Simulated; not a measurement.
# CoFe, PBE: a self-consistent calculation at fixed positions

Program: an electronic-structure code (development build), plane waves with its own PAW datasets. The cell is a known structure type with other elements put in, at an estimated volume, with no exact symmetry. It was generated, and needn't be a real material.

## Input

Lengths are in Å, energies in eV and positions fractional. Keys for the starting density, mixing and convergence are left out.

```yaml
crystal:
  lattice:
    - [2.97557679, 0.16762678, 0.02911649]
    - [0.05019916, 2.9044689, 0.09449135]
    - [-0.06503915, 0.05478834, 2.76356519]
  atoms:
    - { symbol: Co, position: [0.989978824, 0.019453051, 0.010353784], spin: 2.52, spin_axis: [0.24353, -0.25369, 0.93613] }
    - { symbol: Fe, position: [0.529935856, 0.486601339, 0.504105926], spin: 3.36, spin_axis: [0.99498, -0.00187, 0.10001] }
kpoints:
  mp_grid: { grid: [6, 6, 6], shift: [0.5, 0.5, 0.5] }
magnetization:
  noncollinear: true
  spin_orbit: false
scf:
  occupations: { method: cold, width: 0.2996 }
hamiltonian:
  pseudopotentials: { kind: paw }
  xc: pbe
basis:
  ecutwfc: 420
```

## Result

The moments were held by a constraint that the input above leaves out: spin_locking {"lock_directions": true}.

- Free energy: -9606.1323 eV per cell, -4803.0662 eV per atom (its zero depends on the PAW datasets)
- Energy extrapolated to zero smearing: -9606.1311 eV per cell
- Valence electrons: 33
- k-points at the start of the run: 108
- Spin: spinor wavefunctions
- Total spin moment of the cell: about (3.0, -0.4, 1.6) μB

Electrons near each atom are the smooth valence density's integral over a sphere (radii in Å: Co 1.39, Fe 1.40). The spheres may overlap, only waves up to 11 Å⁻¹ are summed, and the values aren't ionic charges. The spin moments are the program's own, under a smooth weight round each atom that overlaps its neighbours', so an atom can show some of a neighbour's spin and they needn't add up to the total.

| Atom | Electrons | Spin moment (x, y, z), μB |
|---|---|---|
| Co 1 | 16.86 | 0.42, -0.38, 1.40 |
| Fe 2 | 15.84 | 2.58, -0.01, 0.26 |

Long-wave Fourier components of the smooth valence density, as its integral over the cell times exp(-iG·r), in electrons:

| h k l | d, Å | Re | Im |
|---|---|---|---|
| 1 0 0 | 2.972 | 1.36 | 2.93 |
| 0 1 0 | 2.894 | 1.13 | -2.46 |
| 0 0 1 | 2.761 | 1.16 | -0.50 |
| 1 1 0 | 2.155 | 19.0 | -1.53 |
| 0 1 1 | 2.053 | 18.1 | -1.31 |
| 1 0 -1 | 2.039 | 18.0 | -0.14 |
| 1 0 1 | 2.006 | 17.7 | -1.79 |
| 1 -1 0 | 2.000 | 17.4 | -0.49 |
| 0 1 -1 | 1.947 | 17.4 | 0.36 |
| 1 1 1 | 1.722 | 1.15 | -0.10 |
| 1 1 -1 | 1.677 | 1.17 | 0.58 |
| 1 -1 -1 | 1.658 | 1.10 | 3.63 |
| 1 -1 1 | 1.584 | 1.37 | 2.78 |
| 2 0 0 | 1.486 | 12.3 | -1.27 |
